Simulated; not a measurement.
# Tl2Se4In2, PBE: a self-consistent calculation at fixed positions

Program: an electronic-structure code (development build), plane waves with its own PAW datasets. The cell is a known structure type with other elements put in, then strained and with its atoms displaced. It was generated, and needn't be a real material.

## Input

Lengths are in Å, energies in eV and positions fractional. Keys for the starting density, mixing and convergence are left out.

```yaml
crystal:
  lattice:
    - [0.002156, 0.001655, 6.496478]
    - [4.178514, -4.177544, 3.248561]
    - [4.177804, 4.17899, -3.24579]
  atoms:
    - { symbol: Tl, position: [0.244065, 0.007235, 0.993659] }
    - { symbol: Tl, position: [0.73981, 0.009675, 0.002539] }
    - { symbol: Se, position: [0.683069, 0.481918, 0.828205] }
    - { symbol: Se, position: [0.177242, 0.14835, 0.492636] }
    - { symbol: Se, position: [0.32973, 0.485956, 0.160824] }
    - { symbol: Se, position: [0.825798, 0.830069, 0.519188] }
    - { symbol: In, position: [0.74514, 0.511289, 0.497867] }
    - { symbol: In, position: [0.245704, 0.506293, 0.483302] }
kpoints:
  mp_grid: { grid: [4, 3, 3], shift: [0.0, 0.5, 0.5] }
magnetization:
  spin_polarized: false
scf:
  occupations: { method: fermi_dirac }
  lower_state_search: "off"
hamiltonian:
  pseudopotentials: { kind: paw }
  xc: pbe
basis:
  ecutwfc: 420
```

## Result

- Free energy: -55963.8544 eV per cell, -6995.4818 eV per atom (its zero depends on the PAW datasets)
- Energy extrapolated to zero smearing: -55963.8524 eV per cell
- Valence electrons: 116
- k-points at the start of the run: 19
- Spin: not polarised

Electrons near each atom are the smooth valence density's integral over a sphere (radii in Å: Tl 1.40, Se 1.40, In 1.40). The spheres may overlap, only waves up to 11 Å⁻¹ are summed, and the values aren't ionic charges.

| Atom | Electrons |
|---|---|
| Tl 1 | 11.14 |
| Tl 2 | 11.14 |
| Se 3 | 15.03 |
| Se 4 | 14.96 |
| Se 5 | 15.07 |
| Se 6 | 15.07 |
| In 7 | 11.63 |
| In 8 | 11.56 |

Long-wave Fourier components of the smooth valence density, as the integral over the cell of the density times exp(-iG·r), in electrons:

| h k l | d, Å | Re | Im |
|---|---|---|---|
| 0 0 1 | 5.910 | -14.6 | 0.53 |
| 0 1 0 | 5.908 | -13.5 | -1.79 |
| 1 0 0 | 5.131 | -0.15 | 0.36 |
| 1 1 0 | 5.130 | -1.87 | -0.06 |
| 1 1 -1 | 5.128 | -0.37 | 1.21 |
| 1 0 -1 | 5.127 | 5.03 | -1.49 |
| 0 1 -1 | 4.179 | 11.6 | -5.38 |
| 0 1 1 | 4.178 | 8.66 | -2.83 |
| 2 1 -1 | 3.248 | 14.6 | 2.01 |
| 1 0 1 | 3.241 | -35.3 | 0.63 |
| 1 1 1 | 3.241 | 34.0 | 2.40 |
| 1 -1 0 | 3.240 | 32.5 | -3.18 |
| 1 2 0 | 3.240 | -32.8 | -4.67 |
| 1 2 -1 | 3.239 | 34.5 | 5.26 |

This state isn't known to be the ground state.
